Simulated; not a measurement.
# Cu2Te2, HSE06: a self-consistent calculation at fixed positions

Program: an electronic-structure code (development build), plane waves with its own PAW datasets. The cell is strained, with displaced atoms. It was generated, and needn't be a real material.

## Input

Lengths are in Å, energies in eV and positions fractional. Keys for the starting density, mixing and convergence are left out.

```yaml
crystal:
  lattice:
    - [3.091441, 0.014069, -0.02567]
    - [0.018245, 4.009406, -0.035673]
    - [-0.056805, -0.060876, 6.943389]
  atoms:
    - { symbol: Cu, position: [0.050357, 0.545228, 0.438404] }
    - { symbol: Cu, position: [0.52688, 0.041407, 0.548046] }
    - { symbol: Te, position: [0.019393, 0.985683, 0.187607] }
    - { symbol: Te, position: [0.550394, 0.514244, 0.797494] }
kpoints:
  mp_grid: { grid: [4, 3, 2], shift: [0, 0, 0] }
magnetization:
  spin_polarized: false
scf:
  occupations: { method: gaussian, width: 0.0232 }
hamiltonian:
  pseudopotentials: { kind: paw }
  xc: hse06
basis:
  ecutwfc: 420
```

## Result

The hybrid ran on the mesh above. Its free energy and density were then corrected to a 6×5×3 mesh, by adding the change that a PBE run showed between the two meshes.

- Free energy: -27217.0431 eV per cell, -6804.2608 eV per atom (its zero depends on the PAW datasets)
- Valence electrons: 70
- k-points at the start of the run: 14
- Spin: not polarised

Electrons near each atom are the smooth valence density's integral over a sphere (radii in Å: Cu 1.40, Te 1.40). The spheres may overlap, only waves up to 11 Å⁻¹ are summed, and the values aren't ionic charges.

| Atom | Electrons |
|---|---|
| Cu 1 | 18.55 |
| Cu 2 | 18.53 |
| Te 3 | 14.04 |
| Te 4 | 14.04 |

Long-wave Fourier components of the smooth valence density, as its integral over the cell times exp(-iG·r), in electrons:

| h k l | d, Å | Re | Im |
|---|---|---|---|
| 0 0 1 | 6.942 | -24.1 | -0.99 |
| 0 1 0 | 4.009 | 0.11 | 2.44 |
| 0 1 -1 | 3.498 | -2.42 | 9.99 |
| 0 0 2 | 3.471 | 7.66 | 0.51 |
| 0 1 1 | 3.445 | 3.19 | -9.02 |
| 1 0 0 | 3.091 | -0.12 | -0.30 |
| 1 0 -1 | 2.841 | 7.81 | 27.8 |
| 1 0 1 | 2.807 | -4.25 | -23.2 |
| 0 1 -2 | 2.647 | 7.13 | 25.9 |
| 0 1 2 | 2.602 | -2.14 | -28.1 |
| 1 1 0 | 2.458 | -8.07 | 9.68 |
| 1 -1 0 | 2.437 | -11.3 | -4.12 |
| 1 1 -1 | 2.335 | 21.9 | -12.9 |
| 1 0 -2 | 2.327 | -3.20 | -9.04 |

This state isn't known to be the ground state.
